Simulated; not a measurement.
# AuDy2Si4Al6, PBE: a self-consistent calculation at fixed positions

Program: an electronic-structure code (development build), plane waves with its own PAW datasets. The cell matches entry 4312600 of the Crystallography Open Database, at 1.043 times its volume per atom.

## Input

Lengths are in Å, energies in eV and positions fractional. Keys for the starting density, mixing and convergence are left out.

```yaml
crystal:
  lattice:
    - [4.249812, 0.0, 0.0]
    - [-2.124906, 3.680452, 0.0]
    - [-2.124906, 1.226817, 17.001549]
  atoms:
    - { symbol: Au, position: [0.0, 0.0, 0.0] }
    - { symbol: Dy, position: [0.43427, 0.56573, 0.30291] }
    - { symbol: Dy, position: [0.56573, 0.43427, 0.69709] }
    - { symbol: Si, position: [0.135, 0.865, 0.405] }
    - { symbol: Si, position: [0.865, 0.135, 0.595] }
    - { symbol: Si, position: [0.73423, 0.26577, 0.20259] }
    - { symbol: Si, position: [0.26577, 0.73423, 0.79741] }
    - { symbol: Al, position: [0.68283, 0.31717, 0.04839] }
    - { symbol: Al, position: [0.31717, 0.68283, 0.95161] }
    - { symbol: Al, position: [0.0517, 0.9483, 0.1551] }
    - { symbol: Al, position: [0.9483, 0.0517, 0.8449] }
    - { symbol: Al, position: [0.81459, 0.18541, 0.44367] }
    - { symbol: Al, position: [0.18541, 0.81459, 0.55633] }
kpoints:
  mp_grid: { grid: [5, 5, 1], shift: [0.0, 0.0, 0.0] }
magnetization:
  spin_polarized: false
scf:
  occupations: { method: fermi_dirac }
  lower_state_search: "off"
hamiltonian:
  pseudopotentials: { kind: paw }
  xc: pbe
basis:
  ecutwfc: 420
```

## Result

- Free energy: -40126.4516 eV per cell, -3086.6501 eV per atom (its zero depends on the PAW datasets)
- Energy extrapolated to zero smearing: -40125.6266 eV per cell
- Valence electrons: 93
- k-points at the start of the run: 9
- Spin: not polarised

Electrons near each atom are the smooth valence density's integral over a sphere (radii in Å: Au 1.40, Dy 1.40, Si 1.40, Al 1.40). The spheres may overlap, only waves up to 11 Å⁻¹ are summed, and the values aren't ionic charges.

| Atom | Electrons |
|---|---|
| Au 1 | 18.22 |
| Dy 2 | 17.89 |
| Dy 3 | 17.89 |
| Si 4 | 3.45 |
| Si 5 | 3.45 |
| Si 6 | 3.40 |
| Si 7 | 3.40 |
| Al 8 | 2.19 |
| Al 9 | 2.19 |
| Al 10 | 2.06 |
| Al 11 | 2.06 |
| Al 12 | 2.11 |
| Al 13 | 2.11 |

Long-wave Fourier components of the smooth valence density, as its integral over the cell times exp(-iG·r), in electrons:

| h k l | d, Å | Re | Im |
|---|---|---|---|
| 0 0 1 | 17.002 | 5.05 | 0.00 |
| 0 0 2 | 8.501 | -8.72 | 0.00 |
| 0 0 3 | 5.667 | 38.8 | 0.00 |
| 0 0 4 | 4.250 | 20.0 | 0.00 |
| 0 1 0 | 3.671 | -8.90 | 0.00 |
| 1 0 0 | 3.671 | -8.90 | 0.00 |
| 1 -1 -1 | 3.671 | -8.91 | 0.00 |
| 0 1 1 | 3.643 | 28.0 | 0.00 |
| 1 0 -1 | 3.643 | 28.0 | 0.00 |
| 1 -1 0 | 3.643 | 28.0 | 0.00 |
| 0 1 -1 | 3.536 | 11.0 | 0.00 |
| 1 0 1 | 3.536 | 11.0 | 0.00 |
| 1 -1 -2 | 3.536 | 11.1 | 0.00 |
| 0 1 2 | 3.462 | 23.2 | 0.00 |

This state isn't known to be the ground state.
